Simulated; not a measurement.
# TaIF, revPBE0: a self-consistent calculation at fixed positions

Program: an electronic-structure code (development build), plane waves with its own PAW datasets. The system is an isolated atom, molecule or cluster in a periodic box.

## Input

Lengths are in Å, energies in eV and positions fractional. Keys for the starting density, mixing and convergence are left out.

```yaml
crystal:
  lattice:
    - [11.538403, 0.0, 0.0]
    - [0.0, 10.862809, 0.0]
    - [0.0, 0.0, 11.460011]
  atoms:
    - { symbol: Ta, position: [0.531922738, 0.403550647, 0.604828011] }
    - { symbol: I, position: [0.37992205, 0.420626056, 0.382520899] }
    - { symbol: F, position: [0.62007795, 0.596449353, 0.617479101] }
kpoints:
  mp_grid: { grid: [1, 1, 1], shift: [0, 0, 0] }
magnetization:
  spin_polarized: false
scf:
  occupations: { method: gaussian, width: 0.0213 }
hamiltonian:
  pseudopotentials: { kind: paw }
  xc: revpbe0
basis:
  ecutwfc: 420
```

## Result

- Free energy: -18261.2784 eV per cell, -6087.0928 eV per atom (its zero depends on the PAW datasets)
- Valence electrons: 37
- k-points at the start of the run: 1
- Spin: not polarised

Electrons near each atom are the smooth valence density's integral over a sphere (radii in Å: Ta 1.40, I 1.40, F 0.96). The spheres may overlap, only waves up to 11 Å⁻¹ are summed, and the values aren't ionic charges.

| Atom | Electrons |
|---|---|
| Ta 1 | 10.45 |
| I 2 | 15.00 |
| F 3 | 6.60 |

Long-wave Fourier components of the smooth valence density, as its integral over the cell times exp(-iG·r), in electrons:

| h k l | d, Å | Re | Im |
|---|---|---|---|
| 1 0 0 | 11.538 | -28.8 | -3.98 |
| 0 0 1 | 11.460 | -26.9 | 0.99 |
| 0 1 0 | 10.863 | -29.9 | -10.4 |
| 1 0 1 | 8.131 | 9.20 | 0.26 |
| 1 0 -1 | 8.131 | 32.7 | 5.04 |
| 1 1 0 | 7.909 | 16.6 | 12.4 |
| 1 -1 0 | 7.909 | 29.8 | -5.05 |
| 0 1 1 | 7.884 | 17.8 | 7.38 |
| 0 1 -1 | 7.884 | 25.6 | 7.79 |
| 1 1 1 | 6.509 | -0.76 | -5.21 |
| 1 1 -1 | 6.509 | -23.8 | -12.6 |
| 1 -1 1 | 6.509 | -13.9 | 3.16 |
| 1 -1 -1 | 6.509 | -29.3 | 4.65 |
| 2 0 0 | 5.769 | 10.6 | 3.86 |

This state isn't known to be the ground state.
